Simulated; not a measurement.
# TlNp3, PBE: a self-consistent calculation at fixed positions

Program: an electronic-structure code (development build), plane waves with its own PAW datasets. The cell matches entry 1522519 of the Crystallography Open Database, at 1.037 times its volume per atom.

## Input

Lengths are in Å, energies in eV and positions fractional. Keys for the starting density, mixing and convergence are left out.

```yaml
crystal:
  lattice:
    - [4.769242, 0.0, 0.0]
    - [0.0, 4.769242, 0.0]
    - [0.0, 0.0, 4.769242]
  atoms:
    - { symbol: Tl, position: [0.0, 0.0, 0.0] }
    - { symbol: Np, position: [0.0, 0.5, 0.5] }
    - { symbol: Np, position: [0.5, 0.0, 0.5] }
    - { symbol: Np, position: [0.5, 0.5, 0.0] }
kpoints:
  mp_grid: { grid: [4, 4, 4], shift: [0.0, 0.0, 0.0] }
magnetization:
  spin_polarized: false
scf:
  occupations: { method: fermi_dirac, width: 0.0359 }
  lower_state_search: "off"
hamiltonian:
  pseudopotentials: { kind: paw }
  xc: pbe
basis:
  ecutwfc: 420
```

## Result

- Free energy: -55133.2235 eV per cell, -13783.3059 eV per atom (its zero depends on the PAW datasets)
- Energy extrapolated to zero smearing: -55133.1524 eV per cell
- Valence electrons: 58
- k-points at the start of the run: 10
- Spin: not polarised

Electrons near each atom are the smooth valence density's integral over a sphere (radii in Å: Tl 1.40, Np 1.40). The spheres may overlap, only waves up to 11 Å⁻¹ are summed, and the values aren't ionic charges.

| Atom | Electrons |
|---|---|
| Tl 1 | 11.44 |
| Np 2 | 12.11 |
| Np 3 | 12.11 |
| Np 4 | 12.11 |

Long-wave Fourier components of the smooth valence density, as the integral over the cell of the density times exp(-iG·r), in electrons:

| h k l | d, Å | Re | Im |
|---|---|---|---|
| 0 0 1 | 4.769 | -0.56 | 0.00 |
| 0 1 0 | 4.769 | -0.56 | 0.00 |
| 1 0 0 | 4.769 | -0.56 | 0.00 |
| 0 1 1 | 3.372 | 0.31 | 0.00 |
| 0 1 -1 | 3.372 | 0.31 | 0.00 |
| 1 0 1 | 3.372 | 0.31 | 0.00 |
| 1 0 -1 | 3.372 | 0.31 | 0.00 |
| 1 1 0 | 3.372 | 0.31 | 0.00 |
| 1 -1 0 | 3.372 | 0.31 | 0.00 |
| 1 1 1 | 2.753 | 23.1 | 0.00 |
| 1 1 -1 | 2.753 | 23.1 | 0.00 |
| 1 -1 1 | 2.753 | 23.1 | 0.00 |
| 1 -1 -1 | 2.753 | 23.1 | 0.00 |
| 0 0 2 | 2.385 | 18.0 | 0.00 |

This state isn't known to be the ground state.
